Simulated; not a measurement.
# SbSe2Ce2, PBE +U: a self-consistent calculation at fixed positions

Program: an electronic-structure code (development build), plane waves with its own PAW datasets. The cell is a known structure type with other elements put in, at an estimated volume. It was generated, and needn't be a real material.

## Input

Lengths are in Å, energies in eV and positions fractional. Keys for the starting density, mixing and convergence are left out.

```yaml
crystal:
  lattice:
    - [0.0, 4.47487717, 0.0]
    - [4.47487717, 0.0, 0.0]
    - [2.23743858, 2.23743858, -7.63863255]
  atoms:
    - { symbol: Sb, position: [0.0, 0.0, 0.0], spin: 0.0 }
    - { symbol: Se, position: [0.25, 0.75, 0.5], spin: 0.0 }
    - { symbol: Se, position: [0.75, 0.25, 0.5], spin: 0.0 }
    - { symbol: Ce, position: [0.344, 0.344, 0.312], spin: 1.0 }
    - { symbol: Ce, position: [0.656, 0.656, 0.688], spin: 1.0 }
kpoints:
  mp_grid: { grid: [4, 4, 3], shift: [0.0, 0.0, 0.5] }
magnetization:
  spin_polarized: true
scf:
  occupations: { method: methfessel_paxton, width: 0.0127 }
hamiltonian:
  pseudopotentials: { kind: paw }
  xc: pbe
  hubbard:
    projectors: all-electron-ortho-atomic
    sites:
      - { species: Ce, l: f, u_eff: 4.72 }
      - { species: Se, l: p, u_eff: 0.0 }
    v: [{ species: [Ce, Se], l: [f, p], v: 1.22, r_cut: 3.19 }]
basis:
  ecutwfc: 420
```

## Result

- Free energy: -30576.6865 eV per cell, -6115.3373 eV per atom (its zero depends on the PAW datasets)
- Energy extrapolated to zero smearing: -30576.6865 eV per cell
- Valence electrons: 71
- k-points at the start of the run: 26 (the crystal's symmetry wasn't imposed)
- Spin: collinear
- Total spin moment of the cell: about 2.0 μB

Electrons near each atom are the smooth valence density's integral over a sphere (radii in Å: Sb 1.40, Se 1.40, Ce 1.40). The spheres may overlap, only waves up to 11 Å⁻¹ are summed, and the values aren't ionic charges. The spin moments are the program's own, from other spheres that don't overlap.

| Atom | Electrons | Spin moment, μB |
|---|---|---|
| Sb 1 | 12.92 | -0.02 |
| Se 2 | 15.53 | -0.01 |
| Se 3 | 15.53 | -0.01 |
| Ce 4 | 9.52 | 0.96 |
| Ce 5 | 9.52 | 0.96 |

Long-wave Fourier components of the smooth valence density, as its integral over the cell times exp(-iG·r), in electrons:

| h k l | d, Å | Re | Im |
|---|---|---|---|
| 0 0 1 | 7.639 | -24.0 | 0.00 |
| 0 1 0 | 4.294 | 3.39 | 0.00 |
| 1 0 0 | 4.294 | 3.39 | 0.00 |
| 0 1 1 | 4.294 | 3.39 | 0.00 |
| 1 0 1 | 4.294 | 3.39 | 0.00 |
| 0 0 2 | 3.819 | 26.6 | 0.00 |
| 0 1 -1 | 3.361 | 20.4 | 0.00 |
| 1 0 -1 | 3.361 | 20.4 | 0.00 |
| 0 1 2 | 3.361 | 20.4 | 0.00 |
| 1 0 2 | 3.361 | 20.4 | 0.00 |
| 1 1 1 | 3.164 | -3.47 | -0.02 |
| 1 -1 0 | 3.164 | -3.47 | 0.00 |
| 1 1 0 | 2.923 | 26.8 | 0.00 |
| 1 -1 1 | 2.923 | 26.8 | 0.00 |

This state isn't known to be the ground state. An open f shell has many self-consistent states, and a run often ends in a higher one.
